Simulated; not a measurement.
# Pb4Mg4Ba2, r2SCAN: a self-consistent calculation at fixed positions

Program: an electronic-structure code (development build), plane waves with its own PAW datasets. The cell is strained, with displaced atoms. It was generated, and needn't be a real material.

## Input

Lengths are in Å, energies in eV and positions fractional. Keys for the starting density, mixing and convergence are left out.

```yaml
crystal:
  lattice:
    - [5.01502, 0.005918, 0.016896]
    - [0.005918, 4.946416, -0.039798]
    - [0.040922, -0.096391, 12.087681]
  atoms:
    - { symbol: Pb, position: [0.998098, 0.492632, 0.87566] }
    - { symbol: Pb, position: [0.477944, 0.992203, 0.123302] }
    - { symbol: Mg, position: [0.963207, 0.944881, 0.992679] }
    - { symbol: Mg, position: [0.498949, 0.492468, 0.007831] }
    - { symbol: Mg, position: [0.985081, 0.514908, 0.632223] }
    - { symbol: Mg, position: [0.511168, 0.997885, 0.377708] }
    - { symbol: Ba, position: [0.008083, 0.509241, 0.256476] }
    - { symbol: Ba, position: [0.49547, 0.018102, 0.735465] }
    - { symbol: Pb, position: [0.009423, 0.985054, 0.484258] }
    - { symbol: Pb, position: [0.481358, 0.485215, 0.479388] }
kpoints:
  mp_grid: { grid: [4, 4, 2], shift: [0.5, 0.5, 0.0] }
magnetization:
  spin_polarized: false
scf:
  occupations: { method: fermi_dirac, width: 0.0296 }
  lower_state_search: "off"
hamiltonian:
  pseudopotentials: { kind: paw }
  xc: r2scan
basis:
  ecutwfc: 500
```

## Result

- Free energy: -67322.1823 eV per cell, -6732.2182 eV per atom (its zero depends on the PAW datasets)
- Energy extrapolated to zero smearing: -67322.1678 eV per cell
- Valence electrons: 116
- k-points at the start of the run: 16
- Spin: not polarised

Electrons near each atom are the smooth valence density's integral over a sphere (radii in Å: Pb 1.40, Mg 1.40, Ba 1.40). The spheres may overlap, only waves up to 11 Å⁻¹ are summed, and the values aren't ionic charges.

| Atom | Electrons |
|---|---|
| Pb 1 | 12.23 |
| Pb 2 | 12.22 |
| Mg 3 | 8.93 |
| Mg 4 | 8.90 |
| Mg 5 | 8.85 |
| Mg 6 | 9.04 |
| Ba 7 | 7.35 |
| Ba 8 | 7.33 |
| Pb 9 | 12.17 |
| Pb 10 | 12.18 |

Long-wave Fourier components of the smooth valence density, as its integral over the cell times exp(-iG·r), in electrons:

| h k l | d, Å | Re | Im |
|---|---|---|---|
| 0 0 1 | 12.086 | -2.84 | -2.64 |
| 0 0 2 | 6.043 | 26.0 | 4.59 |
| 1 0 0 | 5.015 | -0.10 | -0.54 |
| 0 1 0 | 4.946 | -0.48 | 3.08 |
| 1 0 1 | 4.643 | -1.34 | 17.8 |
| 1 0 -1 | 4.621 | 2.14 | -14.1 |
| 0 1 -1 | 4.603 | -2.23 | 15.7 |
| 0 1 1 | 4.552 | -0.11 | -12.0 |
| 0 0 3 | 4.029 | -2.25 | -7.60 |
| 1 0 2 | 3.872 | -2.25 | 6.04 |
| 0 1 -2 | 3.858 | -0.28 | 6.27 |
| 1 0 -2 | 3.846 | -0.19 | -5.04 |
| 0 1 2 | 3.798 | 2.03 | -1.08 |
| 1 1 0 | 3.526 | -9.86 | 5.82 |

This state isn't known to be the ground state.
